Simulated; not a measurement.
# PbCl3Cs, PBE: a self-consistent calculation at fixed positions

Program: an electronic-structure code (development build), plane waves with its own PAW datasets. The cell matches entry 1530111 of the Crystallography Open Database, at 1.019 times its volume per atom.

## Input

Lengths are in Å, energies in eV and positions fractional. Keys for the starting density, mixing and convergence are left out.

```yaml
crystal:
  lattice:
    - [5.63992689, 0.0, 0.0]
    - [0.0, 5.63992689, 0.0]
    - [0.0, 0.0, 5.63992689]
  atoms:
    - { symbol: Pb, position: [0.5, 0.5, 0.5] }
    - { symbol: Cl, position: [0.0, 0.5, 0.5] }
    - { symbol: Cl, position: [0.5, 0.0, 0.5] }
    - { symbol: Cl, position: [0.5, 0.5, 0.0] }
    - { symbol: Cs, position: [0.0, 0.0, 0.0] }
kpoints:
  mp_grid: { grid: [3, 3, 3], shift: [0.0, 0.0, 0.0] }
magnetization:
  spin_polarized: false
scf:
  occupations: { method: fermi_dirac }
  lower_state_search: "off"
hamiltonian:
  pseudopotentials: { kind: paw }
  xc: pbe
basis:
  ecutwfc: 420
```

## Result

- Free energy: -20823.3971 eV per cell, -4164.6794 eV per atom (its zero depends on the PAW datasets)
- Energy extrapolated to zero smearing: -20823.3971 eV per cell
- Valence electrons: 44
- k-points at the start of the run: 4
- Spin: not polarised

Electrons near each atom are the smooth valence density's integral over a sphere (radii in Å: Pb 1.40, Cl 1.28, Cs 1.40). The spheres may overlap, only waves up to 11 Å⁻¹ are summed, and the values aren't ionic charges.

| Atom | Electrons |
|---|---|
| Pb 1 | 11.84 |
| Cl 2 | 6.20 |
| Cl 3 | 6.20 |
| Cl 4 | 6.20 |
| Cs 5 | 6.67 |

Long-wave Fourier components of the smooth valence density, as its integral over the cell times exp(-iG·r), in electrons:

| h k l | d, Å | Re | Im |
|---|---|---|---|
| 0 0 1 | 5.640 | -10.8 | 0.00 |
| 0 1 0 | 5.640 | -10.8 | 0.00 |
| 1 0 0 | 5.640 | -10.8 | 0.00 |
| 0 1 1 | 3.988 | 9.16 | 0.00 |
| 0 1 -1 | 3.988 | 9.16 | 0.00 |
| 1 0 1 | 3.988 | 9.16 | 0.00 |
| 1 0 -1 | 3.988 | 9.16 | 0.00 |
| 1 1 0 | 3.988 | 9.16 | 0.00 |
| 1 -1 0 | 3.988 | 9.16 | 0.00 |
| 1 1 1 | 3.256 | 7.27 | 0.00 |
| 1 1 -1 | 3.256 | 7.27 | 0.00 |
| 1 -1 1 | 3.256 | 7.27 | 0.00 |
| 1 -1 -1 | 3.256 | 7.27 | 0.00 |
| 0 0 2 | 2.820 | 19.3 | 0.00 |

This state isn't known to be the ground state.
